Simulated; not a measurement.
# Yb13Se13, a composed functional: a self-consistent calculation at fixed positions

Program: an electronic-structure code (development build), plane waves with its own PAW datasets. The cell is a slab in vacuum. It was generated, and needn't be a real material.

## Input

Lengths are in Å, energies in eV and positions fractional. Keys for the starting density, mixing and convergence are left out.

```yaml
crystal:
  lattice:
    - [4.160509, 0.0, 0.0]
    - [2.170075, -3.679822, 0.0]
    - [0.0, 0.0, 59.1732787]
  atoms:
    - { symbol: Yb, position: [0.246064, 0.251459, 0.17476983] }
    - { symbol: Yb, position: [0.594216, 0.562171, 0.23432334] }
    - { symbol: Yb, position: [0.960643, 0.946974, 0.2864788] }
    - { symbol: Yb, position: [0.260866, 0.326926, 0.34521307] }
    - { symbol: Yb, position: [0.555985, 0.640919, 0.39825957] }
    - { symbol: Yb, position: [0.975374, 0.975691, 0.45942672] }
    - { symbol: Yb, position: [0.316567, 0.306608, 0.51663848] }
    - { symbol: Yb, position: [0.684574, 0.634945, 0.57048305] }
    - { symbol: Yb, position: [0.947512, 0.067252, 0.62891264] }
    - { symbol: Yb, position: [0.306395, 0.383499, 0.68585653] }
    - { symbol: Yb, position: [0.701229, 0.62518, 0.74441683] }
    - { symbol: Yb, position: [0.972073, 0.032874, 0.80351193] }
    - { symbol: Yb, position: [0.314129, 0.396759, 0.85635408] }
    - { symbol: Se, position: [0.57902, 0.585503, 0.14364592] }
    - { symbol: Se, position: [0.900538, 0.93847, 0.2038401] }
    - { symbol: Se, position: [0.256365, 0.324535, 0.26041487] }
    - { symbol: Se, position: [0.605441, 0.608431, 0.31498204] }
    - { symbol: Se, position: [0.007113, 0.950952, 0.37301213] }
    - { symbol: Se, position: [0.255265, 0.349828, 0.42727737] }
    - { symbol: Se, position: [0.570965, 0.666569, 0.4868226] }
    - { symbol: Se, position: [0.957723, 0.98863, 0.54119923] }
    - { symbol: Se, position: [0.347349, 0.330312, 0.59813944] }
    - { symbol: Se, position: [0.638992, 0.677392, 0.65842475] }
    - { symbol: Se, position: [0.972781, 0.035957, 0.71531618] }
    - { symbol: Se, position: [0.297999, 0.365327, 0.76936695] }
    - { symbol: Se, position: [0.612442, 0.726352, 0.82677846] }
kpoints:
  mp_grid: { grid: [5, 5, 1], shift: [0.0, 0.0, 0.0] }
magnetization:
  spin_polarized: false
scf:
  occupations: { method: fermi_dirac }
  lower_state_search: "off"
hamiltonian:
  pseudopotentials: { kind: paw }
  xc: { exchange: slater, correlation: lda }
efield:
  axis: 3
  dipole_correction: true
basis:
  ecutwfc: 420
```

## Result

- Free energy: -246316.7482 eV per cell, -9473.7211 eV per atom (its zero depends on the PAW datasets)
- Energy extrapolated to zero smearing: -246316.2763 eV per cell
- Valence electrons: 520
- k-points at the start of the run: 13
- Spin: not polarised

Electrons near each atom are the smooth valence density's integral over a sphere (radii in Å: Yb 1.40, Se 1.40). The spheres may overlap, only waves up to 11 Å⁻¹ are summed, and the values aren't ionic charges.

| Atom | Electrons |
|---|---|
| Yb 1 | 21.93 |
| Yb 2 | 22.10 |
| Yb 3 | 22.10 |
| Yb 4 | 22.07 |
| Yb 5 | 22.19 |
| Yb 6 | 22.07 |
| Yb 7 | 22.11 |
| Yb 8 | 22.07 |
| Yb 9 | 22.05 |
| Yb 10 | 22.06 |
| Yb 11 | 22.13 |
| Yb 12 | 22.11 |
| Yb 13 | 21.99 |
| Se 14 | 14.79 |
| Se 15 | 15.10 |
| Se 16 | 15.24 |
| Se 17 | 15.11 |
| Se 18 | 15.27 |
| Se 19 | 15.10 |
| Se 20 | 15.16 |
| Se 21 | 15.19 |
| Se 22 | 15.13 |
| Se 23 | 15.15 |
| Se 24 | 15.12 |
| Se 25 | 15.15 |
| Se 26 | 15.21 |

Long-wave Fourier components of the smooth valence density, as its integral over the cell times exp(-iG·r), in electrons:

| h k l | d, Å | Re | Im |
|---|---|---|---|
| 0 0 1 | 59.173 | -163 | 2.98 |
| 0 0 2 | 29.587 | -112 | 8.52 |
| 0 0 3 | 19.724 | -46.8 | 5.45 |
| 0 0 4 | 14.793 | 9.45 | -7.78 |
| 0 0 5 | 11.835 | 33.0 | -3.41 |
| 0 0 6 | 9.862 | 35.4 | -10.1 |
| 0 0 7 | 8.453 | 17.3 | 10.8 |
| 0 0 8 | 7.397 | 0.42 | -1.64 |
| 0 0 9 | 6.575 | -29.7 | 0.66 |
| 0 0 10 | 5.917 | -25.7 | 9.00 |
| 0 0 11 | 5.379 | 0.87 | -5.89 |
| 0 0 12 | 4.931 | 10.9 | -0.23 |
| 0 0 13 | 4.552 | 15.2 | 0.19 |
| 0 0 14 | 4.227 | -5.67 | -8.95 |

This state isn't known to be the ground state.
